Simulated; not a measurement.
# CsZn4Ge3, PBE: a self-consistent calculation at fixed positions

Program: an electronic-structure code (development build), plane waves with its own PAW datasets. The cell is a known structure type with other elements put in, then strained and with its atoms displaced. It was generated, and needn't be a real material.

## Input

Lengths are in Å, energies in eV and positions fractional. Keys for the starting density, mixing and convergence are left out.

```yaml
crystal:
  lattice:
    - [4.165365, -0.041484, 0.040891]
    - [-0.041484, 3.954192, 0.050691]
    - [0.101428, 0.125737, 10.249061]
  atoms:
    - { symbol: Cs, position: [0.991753, 0.994332, 0.503179] }
    - { symbol: Zn, position: [0.99384, 0.504748, 0.166702] }
    - { symbol: Zn, position: [0.516727, 0.977902, 0.150272] }
    - { symbol: Zn, position: [0.96467, 0.483541, 0.830996] }
    - { symbol: Zn, position: [0.491707, 0.996199, 0.8521] }
    - { symbol: Ge, position: [0.483242, 0.524597, 0.295009] }
    - { symbol: Ge, position: [0.507202, 0.485801, 0.701405] }
    - { symbol: Ge, position: [0.983689, 0.006295, 0.998977] }
kpoints:
  mp_grid: { grid: [4, 5, 2], shift: [0.0, 0.0, 0.5] }
magnetization:
  spin_polarized: false
scf:
  occupations: { method: fermi_dirac }
  lower_state_search: "off"
hamiltonian:
  pseudopotentials: { kind: paw }
  xc: pbe
basis:
  ecutwfc: 420
```

## Result

- Free energy: -31830.9657 eV per cell, -3978.8707 eV per atom (its zero depends on the PAW datasets)
- Energy extrapolated to zero smearing: -31830.9148 eV per cell
- Valence electrons: 99
- k-points at the start of the run: 20
- Spin: not polarised

Electrons near each atom are the smooth valence density's integral over a sphere (radii in Å: Cs 1.40, Zn 1.40, Ge 1.40). The spheres may overlap, only waves up to 11 Å⁻¹ are summed, and the values aren't ionic charges.

| Atom | Electrons |
|---|---|
| Cs 1 | 6.70 |
| Zn 2 | 11.38 |
| Zn 3 | 11.43 |
| Zn 4 | 11.38 |
| Zn 5 | 11.42 |
| Ge 6 | 13.04 |
| Ge 7 | 13.02 |
| Ge 8 | 13.13 |

Long-wave Fourier components of the smooth valence density, as its integral over the cell times exp(-iG·r), in electrons:

| h k l | d, Å | Re | Im |
|---|---|---|---|
| 0 0 1 | 10.245 | 22.7 | 0.14 |
| 0 0 2 | 5.122 | -19.1 | -0.59 |
| 1 0 0 | 4.164 | -6.71 | 3.77 |
| 0 1 0 | 3.953 | -6.46 | 1.29 |
| 1 0 1 | 3.885 | 8.94 | 2.67 |
| 1 0 -1 | 3.831 | 12.7 | 2.45 |
| 0 1 1 | 3.720 | 19.1 | -0.08 |
| 0 1 -1 | 3.657 | 10.1 | -0.29 |
| 0 0 3 | 3.415 | -12.3 | 0.96 |
| 1 0 2 | 3.263 | 27.4 | 0.35 |
| 1 0 -2 | 3.200 | 25.5 | 0.40 |
| 0 1 2 | 3.168 | 34.0 | -0.22 |
| 0 1 -2 | 3.092 | 32.2 | -1.67 |
| 1 -1 0 | 2.897 | -1.92 | 2.79 |

This state isn't known to be the ground state.
